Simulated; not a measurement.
# La2Cu2O3Se2, a composed functional: a self-consistent calculation at fixed positions

Program: an electronic-structure code (development build), plane waves with its own PAW datasets. The cell is a known structure type with other elements put in, at an estimated volume. It was generated, and needn't be a real material.

## Input

Lengths are in Å, energies in eV and positions fractional. Keys for the starting density, mixing and convergence are left out.

```yaml
crystal:
  lattice:
    - [0.0, 4.109366, 0.0]
    - [4.109366, 0.0, 0.0]
    - [2.054683, 2.054683, -9.302393]
  atoms:
    - { symbol: La, position: [0.68311, 0.68311, 0.63378] }
    - { symbol: La, position: [0.31689, 0.31689, 0.36622] }
    - { symbol: Cu, position: [0.0, 0.5, 0.0] }
    - { symbol: Cu, position: [0.5, 0.0, 0.0] }
    - { symbol: O, position: [0.25, 0.75, 0.5] }
    - { symbol: O, position: [0.75, 0.25, 0.5] }
    - { symbol: O, position: [0.5, 0.5, 0.0] }
    - { symbol: Se, position: [0.09517, 0.09517, 0.80966] }
    - { symbol: Se, position: [0.90483, 0.90483, 0.19034] }
kpoints:
  mp_grid: { grid: [5, 5, 2], shift: [0.0, 0.0, 0.5] }
magnetization:
  spin_polarized: false
scf:
  occupations: { method: gaussian, width: 0.165 }
  lower_state_search: "off"
hamiltonian:
  pseudopotentials: { kind: paw }
  xc:
    exchange: { pbe: { weight: 1.0, kappa: 0.947, mu: 0.1604 } }
    correlation: lda
basis:
  ecutwfc: 420
```

## Result

- Free energy: -38453.5228 eV per cell, -4272.6136 eV per atom (its zero depends on the PAW datasets)
- Energy extrapolated to zero smearing: -38453.4734 eV per cell
- Valence electrons: 110
- k-points at the start of the run: 15
- Spin: not polarised

Electrons near each atom are the smooth valence density's integral over a sphere (radii in Å: La 1.40, Cu 1.40, O 0.95, Se 1.40). The spheres may overlap, only waves up to 11 Å⁻¹ are summed, and the values aren't ionic charges.

| Atom | Electrons |
|---|---|
| La 1 | 8.19 |
| La 2 | 8.19 |
| Cu 3 | 18.45 |
| Cu 4 | 18.45 |
| O 5 | 5.71 |
| O 6 | 5.71 |
| O 7 | 5.60 |
| Se 8 | 15.12 |
| Se 9 | 15.12 |

Long-wave Fourier components of the smooth valence density, as its integral over the cell times exp(-iG·r), in electrons:

| h k l | d, Å | Re | Im |
|---|---|---|---|
| 0 0 1 | 9.302 | 29.1 | 0.00 |
| 0 0 2 | 4.651 | 28.6 | 0.00 |
| 0 1 0 | 4.013 | 11.1 | 0.00 |
| 0 1 1 | 4.013 | 11.1 | 0.00 |
| 1 0 0 | 4.013 | 11.1 | 0.00 |
| 1 0 1 | 4.013 | 11.1 | 0.00 |
| 0 1 2 | 3.426 | -0.68 | 0.00 |
| 0 1 -1 | 3.426 | -0.68 | 0.00 |
| 1 0 2 | 3.426 | -0.68 | 0.00 |
| 1 0 -1 | 3.426 | -0.68 | 0.00 |
| 0 0 3 | 3.101 | 11.4 | 0.00 |
| 1 1 1 | 2.906 | -4.17 | 0.00 |
| 1 -1 0 | 2.906 | -4.17 | 0.00 |
| 1 1 0 | 2.774 | -12.2 | 0.00 |

This state isn't known to be the ground state.
